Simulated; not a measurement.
# Pt2Sn2, PBE0: a self-consistent calculation at fixed positions

Program: an electronic-structure code (development build), plane waves with its own PAW datasets. The cell is a known structure type with other elements put in, then strained and with its atoms displaced. It was generated, and needn't be a real material.

## Input

Lengths are in Å, energies in eV and positions fractional. Keys for the starting density, mixing and convergence are left out.

```yaml
crystal:
  lattice:
    - [2.085843, 3.639396, -0.00265]
    - [-2.076399, 3.633943, 0.002048]
    - [-0.006002, -0.000444, 5.415705]
  atoms:
    - { symbol: Pt, position: [0.95602, 0.002163, 0.942163] }
    - { symbol: Pt, position: [0.977504, 0.080395, 0.466084] }
    - { symbol: Sn, position: [0.268992, 0.318649, 0.263172] }
    - { symbol: Sn, position: [0.619939, 0.754227, 0.802557] }
kpoints:
  mp_grid: { grid: [3, 3, 2], shift: [0, 0, 0] }
magnetization:
  spin_polarized: false
scf:
  occupations: { method: cold, width: 0.0113 }
hamiltonian:
  pseudopotentials: { kind: paw }
  xc: pbe0
basis:
  ecutwfc: 420
```

## Result

The hybrid ran on the mesh above. Its free energy and density were then corrected to a 5×5×4 mesh, by adding the change that a PBE run showed between the two meshes.

- Free energy: -37099.9154 eV per cell, -9274.9789 eV per atom (its zero depends on the PAW datasets)
- Valence electrons: 64
- k-points at the start of the run: 10
- Spin: not polarised

Electrons near each atom are the smooth valence density's integral over a sphere (radii in Å: Pt 1.40, Sn 1.40). The spheres may overlap, only waves up to 11 Å⁻¹ are summed, and the values aren't ionic charges.

| Atom | Electrons |
|---|---|
| Pt 1 | 17.40 |
| Pt 2 | 17.31 |
| Sn 3 | 12.53 |
| Sn 4 | 12.56 |

Long-wave Fourier components of the smooth valence density, as its integral over the cell times exp(-iG·r), in electrons:

| h k l | d, Å | Re | Im |
|---|---|---|---|
| 0 0 1 | 5.416 | 2.10 | 1.62 |
| 1 1 0 | 3.637 | 9.52 | -3.00 |
| 1 0 0 | 3.617 | 16.7 | 2.31 |
| 0 1 0 | 3.608 | 20.0 | -5.43 |
| 1 1 -1 | 3.019 | -9.20 | 1.28 |
| 1 1 1 | 3.019 | 6.40 | 7.44 |
| 1 0 -1 | 3.010 | 11.4 | 7.00 |
| 0 1 1 | 3.006 | -14.9 | 13.8 |
| 1 0 1 | 3.005 | -16.6 | 0.61 |
| 0 1 -1 | 3.000 | 17.3 | 2.89 |
| 0 0 2 | 2.708 | 3.04 | 16.5 |
| 1 1 -2 | 2.172 | 17.7 | -4.88 |
| 1 1 2 | 2.172 | 21.5 | 3.46 |
| 1 0 -2 | 2.170 | 19.1 | -0.03 |

This state isn't known to be the ground state.
